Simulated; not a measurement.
# Co4Sn2Mn2, a composed functional: a self-consistent calculation at fixed positions

Program: an electronic-structure code (development build), plane waves with its own PAW datasets. The cell is a crystal's, with a point defect. It was generated, and needn't be a real material.

## Input

Lengths are in Å, energies in eV and positions fractional. Keys for the starting density, mixing and convergence are left out.

```yaml
crystal:
  lattice:
    - [-2.966851, 5.989526, 3.226538]
    - [3.092129, 0.091236, 3.169344]
    - [3.061365, 2.981019, 0.122001]
  atoms:
    - { symbol: Co, position: [0.24552, 0.752465, 0.490325] }
    - { symbol: Sn, position: [0.751646, 0.217288, 0.526039] }
    - { symbol: Mn, position: [0.9794, 0.997447, 0.032699] }
    - { symbol: Mn, position: [0.53236, 0.557878, 0.965054] }
    - { symbol: Co, position: [0.123667, 0.418387, 0.218167] }
    - { symbol: Co, position: [0.637899, 0.884121, 0.273212] }
    - { symbol: Sn, position: [0.4174, 0.196216, 0.692722] }
    - { symbol: Co, position: [0.891004, 0.639652, 0.815597] }
kpoints:
  mp_grid: { grid: [3, 5, 5], shift: [0.5, 0.5, 0.0] }
magnetization:
  spin_polarized: false
scf:
  occupations: { method: fermi_dirac }
  lower_state_search: "off"
hamiltonian:
  pseudopotentials: { kind: paw }
  xc:
    exchange: { pbe: { weight: 1.0, kappa: 0.71, mu: 0.2291 } }
    correlation: lyp
basis:
  ecutwfc: 420
```

## Result

- Free energy: -40364.1495 eV per cell, -5045.5187 eV per atom (its zero depends on the PAW datasets)
- Energy extrapolated to zero smearing: -40363.8053 eV per cell
- Valence electrons: 126
- k-points at the start of the run: 38
- Spin: not polarised

Electrons near each atom are the smooth valence density's integral over a sphere (radii in Å: Co 1.39, Sn 1.40, Mn 1.40). The spheres may overlap, only waves up to 11 Å⁻¹ are summed, and the values aren't ionic charges.

| Atom | Electrons |
|---|---|
| Co 1 | 16.56 |
| Sn 2 | 12.87 |
| Mn 3 | 14.51 |
| Mn 4 | 14.76 |
| Co 5 | 16.56 |
| Co 6 | 16.95 |
| Sn 7 | 12.71 |
| Co 8 | 16.91 |

Long-wave Fourier components of the smooth valence density, as the integral over the cell of the density times exp(-iG·r), in electrons:

| h k l | d, Å | Re | Im |
|---|---|---|---|
| 1 0 0 | 7.045 | 3.39 | 5.96 |
| 0 1 1 | 3.727 | -7.35 | -3.59 |
| 0 1 0 | 3.710 | -4.53 | 13.0 |
| 1 1 1 | 3.618 | -7.08 | 0.80 |
| 1 0 1 | 3.552 | 4.75 | 6.41 |
| 2 0 0 | 3.522 | 4.15 | -7.89 |
| 1 -1 0 | 3.475 | -1.91 | 8.47 |
| 0 0 1 | 3.432 | 2.57 | -4.86 |
| 1 1 0 | 3.119 | -3.51 | 10.8 |
| 1 -1 -1 | 3.044 | -3.69 | -4.12 |
| 2 0 1 | 2.962 | -1.55 | 8.38 |
| 2 1 1 | 2.873 | -2.10 | 9.15 |
| 1 0 -1 | 2.765 | 13.4 | 11.6 |
| 2 -1 0 | 2.740 | -3.83 | 6.83 |

This state isn't known to be the ground state. Spin polarisation was switched off, and a magnetic state may lie much lower.
